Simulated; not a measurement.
# TlLu, PBE: a self-consistent calculation at fixed positions

Program: an electronic-structure code (development build), plane waves with its own PAW datasets. The cell is a known structure type with other elements put in, at an estimated volume. It was generated, and needn't be a real material.

## Input

Lengths are in Å, energies in eV and positions fractional. Keys for the starting density, mixing and convergence are left out.

```yaml
crystal:
  lattice:
    - [3.745545, 0.0, 0.0]
    - [0.0, 3.745545, 0.0]
    - [0.0, 0.0, 3.745545]
  atoms:
    - { symbol: Tl, position: [0.0, 0.0, 0.0] }
    - { symbol: Lu, position: [0.5, 0.5, 0.5] }
kpoints:
  mp_grid: { grid: [5, 5, 5], shift: [0.5, 0.5, 0.5] }
magnetization:
  spin_polarized: false
scf:
  occupations: { method: fermi_dirac }
  lower_state_search: "off"
hamiltonian:
  pseudopotentials: { kind: paw }
  xc: pbe
basis:
  ecutwfc: 420
```

## Result

- Free energy: -26177.0810 eV per cell, -13088.5405 eV per atom (its zero depends on the PAW datasets)
- Energy extrapolated to zero smearing: -26177.0593 eV per cell
- Valence electrons: 38
- k-points at the start of the run: 10
- Spin: not polarised

Electrons near each atom are the smooth valence density's integral over a sphere (radii in Å: Tl 1.40, Lu 1.40). The spheres may overlap, only waves up to 11 Å⁻¹ are summed, and the values aren't ionic charges.

| Atom | Electrons |
|---|---|
| Tl 1 | 11.42 |
| Lu 2 | 22.79 |

Long-wave Fourier components of the smooth valence density, as its integral over the cell times exp(-iG·r), in electrons:

| h k l | d, Å | Re | Im |
|---|---|---|---|
| 0 0 1 | 3.745 | -10.6 | 0.00 |
| 0 1 0 | 3.745 | -10.6 | 0.00 |
| 1 0 0 | 3.745 | -10.6 | 0.00 |
| 0 1 1 | 2.648 | 21.7 | 0.00 |
| 0 1 -1 | 2.648 | 21.7 | 0.00 |
| 1 0 1 | 2.648 | 21.7 | 0.00 |
| 1 0 -1 | 2.648 | 21.7 | 0.00 |
| 1 1 0 | 2.648 | 21.7 | 0.00 |
| 1 -1 0 | 2.648 | 21.7 | 0.00 |
| 1 1 1 | 2.163 | -9.26 | 0.00 |
| 1 1 -1 | 2.163 | -9.26 | 0.00 |
| 1 -1 1 | 2.163 | -9.26 | 0.00 |
| 1 -1 -1 | 2.163 | -9.26 | 0.00 |
| 0 0 2 | 1.873 | 15.1 | 0.00 |

This state isn't known to be the ground state.
